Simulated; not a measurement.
# Ge7Li8Al8, r2SCAN: a self-consistent calculation at fixed positions

Program: an electronic-structure code (development build), plane waves with its own PAW datasets. The cell is a crystal's, with a point defect. It was generated, and needn't be a real material.

## Input

Lengths are in Å, energies in eV and positions fractional. Keys for the starting density, mixing and convergence are left out.

```yaml
crystal:
  lattice:
    - [0.018333, 5.993514, 5.987649]
    - [5.997466, 0.000652, 6.00533]
    - [5.990541, 6.00427, 0.007577]
  atoms:
    - { symbol: Ge, position: [0.284856, 0.261724, 0.256594] }
    - { symbol: Ge, position: [0.226245, 0.248334, 0.749331] }
    - { symbol: Ge, position: [0.240077, 0.708148, 0.278945] }
    - { symbol: Ge, position: [0.746947, 0.207905, 0.304507] }
    - { symbol: Ge, position: [0.72086, 0.238012, 0.761928] }
    - { symbol: Ge, position: [0.779655, 0.7061, 0.284508] }
    - { symbol: Ge, position: [0.710182, 0.755648, 0.774679] }
    - { symbol: Li, position: [0.363366, 0.361263, 0.381403] }
    - { symbol: Li, position: [0.435266, 0.371715, 0.885971] }
    - { symbol: Li, position: [0.440427, 0.833229, 0.389292] }
    - { symbol: Li, position: [0.336215, 0.921022, 0.863537] }
    - { symbol: Li, position: [0.898133, 0.366814, 0.356636] }
    - { symbol: Li, position: [0.816331, 0.409409, 0.904651] }
    - { symbol: Li, position: [0.870767, 0.878722, 0.352353] }
    - { symbol: Li, position: [0.848954, 0.85085, 0.931015] }
    - { symbol: Al, position: [0.090161, 0.147123, 0.178423] }
    - { symbol: Al, position: [0.152052, 0.115109, 0.628612] }
    - { symbol: Al, position: [0.135192, 0.635567, 0.135211] }
    - { symbol: Al, position: [0.089599, 0.592662, 0.670174] }
    - { symbol: Al, position: [0.602223, 0.172993, 0.090725] }
    - { symbol: Al, position: [0.651619, 0.102544, 0.631362] }
    - { symbol: Al, position: [0.619541, 0.649773, 0.100834] }
    - { symbol: Al, position: [0.635813, 0.578283, 0.640195] }
kpoints:
  mp_grid: { grid: [3, 3, 3], shift: [0.5, 0.5, 0.0] }
magnetization:
  spin_polarized: false
scf:
  occupations: { method: fermi_dirac }
  lower_state_search: "off"
hamiltonian:
  pseudopotentials: { kind: paw }
  xc: r2scan
basis:
  ecutwfc: 500
```

## Result

- Free energy: -36082.3733 eV per cell, -1568.7988 eV per atom (its zero depends on the PAW datasets)
- Energy extrapolated to zero smearing: -36082.3239 eV per cell
- Valence electrons: 146
- k-points at the start of the run: 14
- Spin: not polarised

Electrons near each atom are the smooth valence density's integral over a sphere (radii in Å: Ge 1.40, Li 1.40, Al 1.40). The spheres may overlap, only waves up to 11 Å⁻¹ are summed, and the values aren't ionic charges.

| Atom | Electrons |
|---|---|
| Ge 1 | 13.34 |
| Ge 2 | 13.23 |
| Ge 3 | 13.15 |
| Ge 4 | 13.27 |
| Ge 5 | 13.45 |
| Ge 6 | 13.22 |
| Ge 7 | 13.31 |
| Li 8 | 3.29 |
| Li 9 | 3.38 |
| Li 10 | 2.69 |
| Li 11 | 2.90 |
| Li 12 | 3.00 |
| Li 13 | 2.88 |
| Li 14 | 3.02 |
| Li 15 | 2.78 |
| Al 16 | 1.90 |
| Al 17 | 2.01 |
| Al 18 | 2.20 |
| Al 19 | 1.94 |
| Al 20 | 2.30 |
| Al 21 | 2.25 |
| Al 22 | 2.05 |
| Al 23 | 2.10 |

Long-wave Fourier components of the smooth valence density, as the integral over the cell of the density times exp(-iG·r), in electrons:

| h k l | d, Å | Re | Im |
|---|---|---|---|
| 1 1 1 | 6.929 | 9.46 | -12.1 |
| 0 1 0 | 6.928 | -4.10 | -13.9 |
| 0 0 1 | 6.918 | -5.45 | -12.5 |
| 1 0 0 | 6.901 | -4.57 | 14.7 |
| 1 0 1 | 5.999 | -14.2 | -4.99 |
| 1 1 0 | 5.993 | -13.8 | 8.26 |
| 0 1 1 | 5.985 | 12.3 | 7.15 |
| 1 2 1 | 4.244 | 9.67 | -4.04 |
| 0 1 -1 | 4.243 | -11.6 | -3.96 |
| 1 1 2 | 4.241 | 11.2 | -2.80 |
| 2 1 1 | 4.236 | -12.7 | -14.1 |
| 1 -1 0 | 4.233 | 11.2 | 0.31 |
| 1 0 -1 | 4.226 | 9.79 | 5.47 |
| 1 2 0 | 3.619 | 10.3 | -11.5 |

This state isn't known to be the ground state.
